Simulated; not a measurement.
# Te6Pb4Ti2, r2SCAN: a self-consistent calculation at fixed positions

Program: an electronic-structure code (development build), plane waves with its own PAW datasets. The cell is a known structure type with other elements put in, at an estimated volume. It was generated, and needn't be a real material.

## Input

Lengths are in Å, energies in eV and positions fractional. Keys for the starting density, mixing and convergence are left out.

```yaml
crystal:
  lattice:
    - [0.0, 4.239386, 0.0]
    - [10.534929, -2.119693, 0.0]
    - [0.776822, 0.0, -7.51718]
  atoms:
    - { symbol: Te, position: [0.418, 0.836, 0.86962] }
    - { symbol: Te, position: [0.582, 0.164, 0.13038] }
    - { symbol: Te, position: [0.08798, 0.17596, 0.67275] }
    - { symbol: Te, position: [0.91202, 0.82404, 0.32725] }
    - { symbol: Pb, position: [0.95531, 0.91062, 0.6541] }
    - { symbol: Pb, position: [0.04469, 0.08938, 0.3459] }
    - { symbol: Pb, position: [0.28681, 0.57362, 0.92889] }
    - { symbol: Pb, position: [0.71319, 0.42638, 0.07111] }
    - { symbol: Ti, position: [0.35326, 0.70652, 0.5601] }
    - { symbol: Ti, position: [0.64674, 0.29348, 0.4399] }
    - { symbol: Te, position: [0.24751, 0.49502, 0.2908] }
    - { symbol: Te, position: [0.75249, 0.50498, 0.7092] }
kpoints:
  mp_grid: { grid: [4, 2, 3], shift: [0.5, 0.5, 0.0] }
magnetization:
  spin_polarized: false
scf:
  occupations: { method: fermi_dirac, width: 0.1091 }
  lower_state_search: "off"
hamiltonian:
  pseudopotentials: { kind: paw }
  xc: r2scan
basis:
  ecutwfc: 500
```

## Result

- Free energy: -94654.4870 eV per cell, -7887.8739 eV per atom (its zero depends on the PAW datasets)
- Energy extrapolated to zero smearing: -94654.2837 eV per cell
- Valence electrons: 176
- k-points at the start of the run: 12
- Spin: not polarised

Electrons near each atom are the smooth valence density's integral over a sphere (radii in Å: Te 1.40, Pb 1.40, Ti 1.40). The spheres may overlap, only waves up to 11 Å⁻¹ are summed, and the values aren't ionic charges.

| Atom | Electrons |
|---|---|
| Te 1 | 14.30 |
| Te 2 | 14.30 |
| Te 3 | 14.22 |
| Te 4 | 14.22 |
| Pb 5 | 12.37 |
| Pb 6 | 12.37 |
| Pb 7 | 12.42 |
| Pb 8 | 12.42 |
| Ti 9 | 10.65 |
| Ti 10 | 10.65 |
| Te 11 | 14.25 |
| Te 12 | 14.25 |

Long-wave Fourier components of the smooth valence density, as its integral over the cell times exp(-iG·r), in electrons:

| h k l | d, Å | Re | Im |
|---|---|---|---|
| 0 1 0 | 10.479 | -8.54 | 0.00 |
| 0 0 1 | 7.517 | -13.0 | 0.00 |
| 0 1 1 | 6.429 | -32.9 | 0.00 |
| 0 1 -1 | 5.831 | 4.35 | 0.00 |
| 0 2 0 | 5.240 | 4.10 | 0.00 |
| 0 2 1 | 4.522 | 12.1 | 0.00 |
| 1 0 0 | 4.155 | 3.41 | 0.00 |
| 1 -1 0 | 4.155 | 3.41 | 0.00 |
| 0 2 -1 | 4.105 | 14.3 | 0.00 |
| 0 0 2 | 3.759 | -16.3 | 0.00 |
| 1 0 1 | 3.668 | -20.7 | 0.00 |
| 1 -1 -1 | 3.668 | -20.7 | 0.00 |
| 0 1 2 | 3.659 | -26.9 | 0.00 |
| 1 1 0 | 3.624 | 35.1 | 0.00 |

This state isn't known to be the ground state.
